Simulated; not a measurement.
# Cm2As2, PBE: a self-consistent calculation at fixed positions

Program: an electronic-structure code (development build), plane waves with its own PAW datasets. The cell is strained, with displaced atoms. It was generated, and needn't be a real material.

## Input

Lengths are in Å, energies in eV and positions fractional. Keys for the starting density, mixing and convergence are left out.

```yaml
crystal:
  lattice:
    - [-2.950043, -0.067865, 3.016802]
    - [3.04009, 0.056377, 3.106849]
    - [0.124242, 5.948548, -0.011488]
  atoms:
    - { symbol: Cm, position: [0.993916, 0.001641, 0.444745] }
    - { symbol: Cm, position: [0.537746, 0.461558, 0.991928] }
    - { symbol: As, position: [0.00656, 0.02337, 0.964372] }
    - { symbol: As, position: [0.520722, 0.508565, 0.460823] }
kpoints:
  mp_grid: { grid: [4, 4, 3], shift: [0.5, 0.5, 0.0] }
magnetization:
  spin_polarized: false
scf:
  occupations: { method: fermi_dirac, width: 0.0566 }
  lower_state_search: "off"
hamiltonian:
  pseudopotentials: { kind: paw }
  xc: pbe
basis:
  ecutwfc: 420
```

## Result

- Free energy: -42095.7138 eV per cell, -10523.9284 eV per atom (its zero depends on the PAW datasets)
- Energy extrapolated to zero smearing: -42095.4123 eV per cell
- Valence electrons: 66
- k-points at the start of the run: 24
- Spin: not polarised

Electrons near each atom are the smooth valence density's integral over a sphere (radii in Å: Cm 1.40, As 1.40). The spheres may overlap, only waves up to 11 Å⁻¹ are summed, and the values aren't ionic charges.

| Atom | Electrons |
|---|---|
| Cm 1 | 15.40 |
| Cm 2 | 15.43 |
| As 3 | 14.15 |
| As 4 | 14.13 |

Long-wave Fourier components of the smooth valence density, as its integral over the cell times exp(-iG·r), in electrons:

| h k l | d, Å | Re | Im |
|---|---|---|---|
| 0 0 1 | 5.945 | 0.95 | -4.65 |
| 0 1 0 | 4.345 | 0.26 | -4.39 |
| 1 0 0 | 4.217 | 0.44 | 4.57 |
| 0 1 1 | 3.554 | 0.86 | -3.96 |
| 1 0 -1 | 3.494 | -0.10 | -0.48 |
| 0 1 -1 | 3.463 | -0.20 | -5.55 |
| 1 0 1 | 3.388 | 1.00 | 1.20 |
| 1 1 0 | 3.061 | 39.7 | -3.48 |
| 1 -1 0 | 2.992 | 38.0 | -3.62 |
| 0 0 2 | 2.972 | 34.5 | 16.1 |
| 1 1 -1 | 2.727 | 0.52 | 2.51 |
| 1 -1 -1 | 2.719 | -0.39 | 0.10 |
| 1 1 1 | 2.716 | 0.61 | -2.97 |
| 1 -1 1 | 2.629 | -0.48 | -5.23 |

This state isn't known to be the ground state.
